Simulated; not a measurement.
# S2Ce2F2, BLYP +U: a self-consistent calculation at fixed positions

Program: an electronic-structure code (development build), plane waves with its own PAW datasets. The cell matches entry 1532162 of the Crystallography Open Database, at 1.002 times its volume per atom.

## Input

Lengths are in Å, energies in eV and positions fractional. Keys for the starting density, mixing and convergence are left out.

```yaml
crystal:
  lattice:
    - [4.00437, 0.0, 0.0]
    - [0.0, 4.00437, 0.0]
    - [0.0, 0.0, 6.967341]
  atoms:
    - { symbol: S, position: [0.25, 0.25, 0.6493] }
    - { symbol: S, position: [0.75, 0.75, 0.3507] }
    - { symbol: Ce, position: [0.25, 0.25, 0.22921] }
    - { symbol: Ce, position: [0.75, 0.75, 0.77079] }
    - { symbol: F, position: [0.75, 0.25, 0.0] }
    - { symbol: F, position: [0.25, 0.75, 0.0] }
kpoints:
  mp_grid: { grid: [5, 5, 3], shift: [0.0, 0.0, 0.0] }
magnetization:
  spin_polarized: true
  magnetic_field: 24.26
scf:
  occupations: { method: fermi_dirac, width: 0.0873 }
hamiltonian:
  pseudopotentials: { kind: paw }
  xc: blyp
  hubbard:
    projectors: all-electron-ortho-atomic
    sites: [{ species: Ce, l: f, u_eff: 4.84 }]
basis:
  ecutwfc: 420
```

## Result

- Free energy: -16636.0801 eV per cell, -2772.6800 eV per atom (its zero depends on the PAW datasets)
- Energy extrapolated to zero smearing: -16636.0801 eV per cell
- Valence electrons: 50
- k-points at the start of the run: 38 (the crystal's symmetry wasn't imposed)
- Spin: collinear
- Total spin moment of the cell: about 2.0 μB

Electrons near each atom are the smooth valence density's integral over a sphere (radii in Å: S 1.32, Ce 1.40, F 0.96). The spheres may overlap, only waves up to 11 Å⁻¹ are summed, and the values aren't ionic charges. The spin moments are the program's own, from other spheres that don't overlap.

| Atom | Electrons | Spin moment, μB |
|---|---|---|
| S 1 | 5.46 | -0.01 |
| S 2 | 5.46 | -0.01 |
| Ce 3 | 9.20 | 0.96 |
| Ce 4 | 9.20 | 0.96 |
| F 5 | 6.73 | 0.00 |
| F 6 | 6.73 | 0.00 |

Long-wave Fourier components of the smooth valence density, as its integral over the cell times exp(-iG·r), in electrons:

| h k l | d, Å | Re | Im |
|---|---|---|---|
| 0 0 1 | 6.967 | 9.67 | 0.00 |
| 0 0 2 | 3.484 | -1.37 | 0.00 |
| 0 1 1 | 3.472 | -5.75 | 0.00 |
| 0 1 -1 | 3.472 | 5.75 | 0.00 |
| 1 0 1 | 3.472 | -5.75 | 0.00 |
| 1 0 -1 | 3.472 | 5.75 | 0.00 |
| 1 1 0 | 2.832 | -2.58 | 0.00 |
| 1 -1 0 | 2.832 | 2.58 | 0.00 |
| 0 1 2 | 2.628 | -5.83 | 0.00 |
| 0 1 -2 | 2.628 | 5.83 | 0.00 |
| 1 0 2 | 2.628 | -5.83 | 0.00 |
| 1 0 -2 | 2.628 | 5.83 | 0.00 |
| 1 1 1 | 2.623 | 11.7 | 0.00 |
| 1 1 -1 | 2.623 | 11.7 | 0.00 |

This state isn't known to be the ground state. An open f shell has many self-consistent states, and a run often ends in a higher one.
